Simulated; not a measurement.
# Cu2Sc2F4, a composed functional: a self-consistent calculation at fixed positions

Program: an electronic-structure code (development build), plane waves with its own PAW datasets. The cell is a known structure type with other elements put in, then strained and with its atoms displaced. It was generated, and needn't be a real material.

## Input

Lengths are in Å, energies in eV and positions fractional. Keys for the starting density, mixing and convergence are left out.

```yaml
crystal:
  lattice:
    - [3.251869, -0.019165, -0.070742]
    - [-1.642532, 2.972061, 0.095958]
    - [-0.249413, 0.246657, 12.27866]
  atoms:
    - { symbol: Cu, position: [0.32261, 0.662104, 0.24925] }
    - { symbol: Cu, position: [0.619412, 0.301793, 0.752448] }
    - { symbol: Sc, position: [0.952814, 0.978468, 0.990791] }
    - { symbol: Sc, position: [0.969273, 0.978432, 0.50961] }
    - { symbol: F, position: [0.331679, 0.663372, 0.099908] }
    - { symbol: F, position: [0.67545, 0.35324, 0.592688] }
    - { symbol: F, position: [0.373806, 0.669408, 0.414493] }
    - { symbol: F, position: [0.664711, 0.347589, 0.909371] }
kpoints:
  mp_grid: { grid: [6, 6, 2], shift: [0.5, 0.5, 0.5] }
magnetization:
  spin_polarized: false
scf:
  occupations: { method: cold, width: 0.0131 }
  lower_state_search: "off"
hamiltonian:
  pseudopotentials: { kind: paw }
  xc: { exchange: b88, correlation: lda }
basis:
  ecutwfc: 420
```

## Result

- Free energy: -20936.7606 eV per cell, -2617.0951 eV per atom (its zero depends on the PAW datasets)
- Energy extrapolated to zero smearing: -20936.7606 eV per cell
- Valence electrons: 88
- k-points at the start of the run: 36
- Spin: not polarised

Electrons near each atom are the smooth valence density's integral over a sphere (radii in Å: Cu 1.40, Sc 1.40, F 0.96). The spheres may overlap, only waves up to 11 Å⁻¹ are summed, and the values aren't ionic charges.

| Atom | Electrons |
|---|---|
| Cu 1 | 18.58 |
| Cu 2 | 18.50 |
| Sc 3 | 9.72 |
| Sc 4 | 9.80 |
| F 5 | 6.77 |
| F 6 | 6.80 |
| F 7 | 6.78 |
| F 8 | 6.81 |

Long-wave Fourier components of the smooth valence density, as its integral over the cell times exp(-iG·r), in electrons:

| h k l | d, Å | Re | Im |
|---|---|---|---|
| 0 0 1 | 12.263 | 0.08 | 1.18 |
| 0 0 2 | 6.131 | -6.56 | -0.19 |
| 0 0 3 | 4.088 | -2.33 | 2.92 |
| 0 0 4 | 3.066 | 27.7 | 0.85 |
| 0 1 0 | 2.961 | -11.5 | 0.98 |
| 0 1 1 | 2.905 | 35.5 | 2.62 |
| 1 -1 0 | 2.861 | -9.93 | 0.54 |
| 0 1 -1 | 2.852 | -35.2 | -3.76 |
| 1 0 0 | 2.837 | -16.3 | 0.75 |
| 1 -1 -1 | 2.822 | -36.2 | -2.51 |
| 1 0 -1 | 2.774 | 32.4 | 2.80 |
| 1 0 1 | 2.753 | -31.3 | -2.66 |
| 1 -1 1 | 2.752 | 33.9 | 2.01 |
| 0 1 2 | 2.709 | 19.5 | 3.49 |

This state isn't known to be the ground state.
